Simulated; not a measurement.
# Te3Au2Cl2, a composed functional: a self-consistent calculation at fixed positions

Program: an electronic-structure code (development build), plane waves with its own PAW datasets. The cell is a crystal's, with a point defect. It was generated, and needn't be a real material.

## Input

Lengths are in Å, energies in eV and positions fractional. Keys for the starting density, mixing and convergence are left out.

```yaml
crystal:
  lattice:
    - [4.099215, 0.022343, 0.006148]
    - [2.016629, -5.979148, -0.032888]
    - [-0.013416, -0.053172, -8.875496]
  atoms:
    - { symbol: Te, position: [0.368305, 0.236595, 0.440753] }
    - { symbol: Te, position: [0.365825, 0.226828, 0.050373] }
    - { symbol: Te, position: [0.58207, 0.773856, 0.549216] }
    - { symbol: Au, position: [0.087017, 0.797239, 0.75578] }
    - { symbol: Au, position: [0.91727, 0.19291, 0.245528] }
    - { symbol: Cl, position: [0.845148, 0.316481, 0.748937] }
    - { symbol: Cl, position: [0.171935, 0.683366, 0.261668] }
kpoints:
  mp_grid: { grid: [3, 2, 1], shift: [0, 0, 0] }
magnetization:
  spin_polarized: false
scf:
  occupations: { method: gaussian, width: 0.0229 }
hamiltonian:
  pseudopotentials: { kind: paw }
  xc: { exchange: pbesol, correlation: pbesol, exx: { coeff: 0.16 } }
total_charge: -1
basis:
  ecutwfc: 420
```

## Result

The hybrid ran on the mesh above. Its free energy and density were then corrected to a 5×3×2 mesh, by adding the change that a PBEsol run showed between the two meshes.

- Free energy: -48940.6214 eV per cell, -6991.5173 eV per atom (its zero depends on the PAW datasets)
- Valence electrons: 101
- k-points at the start of the run: 4
- Spin: not polarised

Electrons near each atom are the smooth valence density's integral over a sphere (radii in Å: Te 1.40, Au 1.40, Cl 1.28). The spheres may overlap, only waves up to 11 Å⁻¹ are summed, and the values aren't ionic charges.

| Atom | Electrons |
|---|---|
| Te 1 | 14.04 |
| Te 2 | 14.05 |
| Te 3 | 13.97 |
| Au 4 | 17.69 |
| Au 5 | 17.95 |
| Cl 6 | 6.14 |
| Cl 7 | 6.17 |

Long-wave Fourier components of the smooth valence density, as its integral over the cell times exp(-iG·r), in electrons:

| h k l | d, Å | Re | Im |
|---|---|---|---|
| 0 0 1 | 8.875 | -13.1 | -5.51 |
| 0 1 0 | 5.990 | 11.0 | -13.3 |
| 0 1 1 | 4.993 | -32.5 | -13.7 |
| 0 1 -1 | 4.938 | 31.3 | -11.1 |
| 0 0 2 | 4.438 | -11.9 | -5.24 |
| 1 0 0 | 3.891 | 4.10 | -11.8 |
| 1 1 0 | 3.865 | 1.34 | 4.29 |
| 0 1 2 | 3.586 | 3.04 | -9.56 |
| 1 0 -1 | 3.573 | 9.99 | -7.32 |
| 1 0 1 | 3.555 | 8.50 | -2.86 |
| 0 1 -2 | 3.545 | -6.72 | -6.52 |
| 1 1 1 | 3.545 | 2.38 | 10.4 |
| 1 1 -1 | 3.542 | 9.52 | 4.12 |
| 0 2 0 | 2.995 | -50.1 | -2.61 |

This state isn't known to be the ground state.
